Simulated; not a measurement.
# O4Hg2Sm2, PBE: a self-consistent calculation at fixed positions

Program: an electronic-structure code (development build), plane waves with its own PAW datasets. The cell is a known structure type with other elements put in, at an estimated volume. It was generated, and needn't be a real material.

## Input

Lengths are in Å, energies in eV and positions fractional. Keys for the starting density, mixing and convergence are left out.

```yaml
crystal:
  lattice:
    - [1.68592757, 2.92011071, 0.0]
    - [-1.68592757, 2.92011071, 0.0]
    - [0.0, 0.0, 12.68858039]
  atoms:
    - { symbol: O, position: [0.3333, 0.3334, 0.43] }
    - { symbol: O, position: [0.6666, 0.6667, 0.93] }
    - { symbol: O, position: [0.3333, 0.3334, 0.07] }
    - { symbol: O, position: [0.6667, 0.6667, 0.57] }
    - { symbol: Hg, position: [0.6667, 0.6666, 0.25] }
    - { symbol: Hg, position: [0.3334, 0.3333, 0.75] }
    - { symbol: Sm, position: [0.0, 0.0, 0.5], spin: 5, spin_axis: [0.0, 0.0, 1.0] }
    - { symbol: Sm, position: [0.0, 0.0, 0.0], spin: 5, spin_axis: [0.0, 0.0, 1.0] }
kpoints:
  mp_grid: { grid: [6, 6, 2], shift: [0.0, 0.0, 0.0] }
magnetization:
  noncollinear: true
  spin_orbit: false
scf:
  occupations: { method: fermi_dirac }
hamiltonian:
  pseudopotentials: { kind: paw }
  xc: pbe
basis:
  ecutwfc: 420
```

## Result

- Free energy: -46388.7002 eV per cell, -5798.5875 eV per atom (its zero depends on the PAW datasets)
- Energy extrapolated to zero smearing: -46388.5752 eV per cell
- Valence electrons: 96
- k-points at the start of the run: 40
- Spin: spinor wavefunctions
- Total spin moment of the cell: about (0.0, 0.0, 0.0) μB

Electrons near each atom are the smooth valence density's integral over a sphere (radii in Å: O 0.95, Hg 1.40, Sm 1.40). The spheres may overlap, only waves up to 11 Å⁻¹ are summed, and the values aren't ionic charges. The spin moments are the program's own, under a smooth weight round each atom that overlaps its neighbours', so an atom can show some of a neighbour's spin and they needn't add up to the total.

| Atom | Electrons | Spin moment (x, y, z), μB |
|---|---|---|
| O 1 | 5.73 | 0.00, 0.00, -0.06 |
| O 2 | 5.73 | 0.00, 0.00, 0.06 |
| O 3 | 5.73 | 0.00, 0.00, 0.06 |
| O 4 | 5.73 | 0.00, 0.00, -0.06 |
| Hg 5 | 18.45 | 0.00, 0.00, 0.00 |
| Hg 6 | 18.45 | 0.00, 0.00, 0.00 |
| Sm 7 | 14.35 | 0.00, 0.00, -4.46 |
| Sm 8 | 14.35 | 0.00, 0.00, 4.46 |

Long-wave Fourier components of the smooth valence density, as its integral over the cell times exp(-iG·r), in electrons:

| h k l | d, Å | Re | Im |
|---|---|---|---|
| 0 0 2 | 6.344 | 5.97 | 0.00 |
| 0 0 4 | 3.172 | 41.2 | 0.00 |
| 0 1 0 | 2.920 | -4.29 | 0.00 |
| 1 0 0 | 2.920 | -4.29 | 0.00 |
| 1 1 0 | 2.920 | -4.28 | 0.00 |
| 0 1 1 | 2.846 | 14.3 | 0.01 |
| 0 1 -1 | 2.846 | -14.3 | -0.01 |
| 1 0 1 | 2.846 | 14.3 | -0.01 |
| 1 0 -1 | 2.846 | -14.3 | 0.01 |
| 1 1 1 | 2.846 | -14.3 | 0.00 |
| 1 1 -1 | 2.846 | 14.3 | 0.00 |
| 0 1 2 | 2.653 | 21.1 | 0.01 |
| 0 1 -2 | 2.653 | 21.1 | 0.01 |
| 1 0 2 | 2.653 | 21.1 | -0.01 |

This state isn't known to be the ground state. An open f shell has many self-consistent states, and a run often ends in a higher one.
